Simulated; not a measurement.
# F7AsMn4, PBE: a self-consistent calculation at fixed positions

Program: an electronic-structure code (development build), plane waves with its own PAW datasets. The cell is a crystal's, with a point defect. It was generated, and needn't be a real material.

## Input

Lengths are in Å, energies in eV and positions fractional. Keys for the starting density, mixing and convergence are left out.

```yaml
crystal:
  lattice:
    - [5.100855, 0.055554, -0.049817]
    - [0.055554, 5.392212, -0.087622]
    - [-0.05112, -0.089914, 5.451729]
  atoms:
    - { symbol: F, position: [0.21745, 0.195573, 0.608629] }
    - { symbol: F, position: [0.179642, 0.793992, 0.369704] }
    - { symbol: F, position: [0.81005, 0.798864, 0.616406] }
    - { symbol: As, position: [0.787615, 0.205017, 0.380007] }
    - { symbol: Mn, position: [0.993304, 0.991706, 0.003831] }
    - { symbol: Mn, position: [0.491105, 0.999591, 0.487435] }
    - { symbol: Mn, position: [0.97571, 0.494096, 0.510594] }
    - { symbol: Mn, position: [0.528331, 0.505407, 0.001909] }
    - { symbol: F, position: [0.280913, 0.298024, 0.270586] }
    - { symbol: F, position: [0.279504, 0.695185, 0.711064] }
    - { symbol: F, position: [0.697043, 0.696045, 0.268207] }
    - { symbol: F, position: [0.702867, 0.269813, 0.714192] }
kpoints:
  mp_grid: { grid: [4, 4, 4], shift: [0.0, 0.5, 0.0] }
magnetization:
  spin_polarized: false
scf:
  occupations: { method: fermi_dirac }
  lower_state_search: "off"
hamiltonian:
  pseudopotentials: { kind: paw }
  xc: pbe
basis:
  ecutwfc: 420
```

## Result

- Free energy: -26093.7999 eV per cell, -2174.4833 eV per atom (its zero depends on the PAW datasets)
- Energy extrapolated to zero smearing: -26093.3222 eV per cell
- Valence electrons: 124
- k-points at the start of the run: 32
- Spin: not polarised

Electrons near each atom are the smooth valence density's integral over a sphere (radii in Å: F 0.96, As 1.40, Mn 1.40). The spheres may overlap, only waves up to 11 Å⁻¹ are summed, and the values aren't ionic charges.

| Atom | Electrons |
|---|---|
| F 1 | 6.75 |
| F 2 | 6.70 |
| F 3 | 6.73 |
| As 4 | 15.32 |
| Mn 5 | 13.78 |
| Mn 6 | 15.23 |
| Mn 7 | 15.21 |
| Mn 8 | 14.06 |
| F 9 | 6.66 |
| F 10 | 6.67 |
| F 11 | 6.70 |
| F 12 | 6.75 |

Long-wave Fourier components of the smooth valence density, as its integral over the cell times exp(-iG·r), in electrons:

| h k l | d, Å | Re | Im |
|---|---|---|---|
| 0 0 1 | 5.449 | -28.4 | -6.34 |
| 0 1 0 | 5.389 | 2.44 | -5.89 |
| 1 0 0 | 5.099 | 3.09 | 9.94 |
| 0 1 -1 | 3.895 | -1.72 | 7.46 |
| 0 1 1 | 3.771 | -8.66 | 3.91 |
| 1 0 -1 | 3.758 | -8.54 | -2.62 |
| 1 1 0 | 3.743 | 9.33 | -0.90 |
| 1 0 1 | 3.689 | -1.30 | -1.88 |
| 1 -1 0 | 3.666 | -1.42 | -1.96 |
| 1 1 -1 | 3.139 | 38.1 | -2.88 |
| 1 -1 1 | 3.054 | 45.2 | -4.69 |
| 1 1 1 | 3.034 | 33.5 | 2.21 |
| 1 -1 -1 | 3.030 | 41.7 | 3.95 |
| 0 0 2 | 2.724 | 21.5 | 1.73 |

This state isn't known to be the ground state.
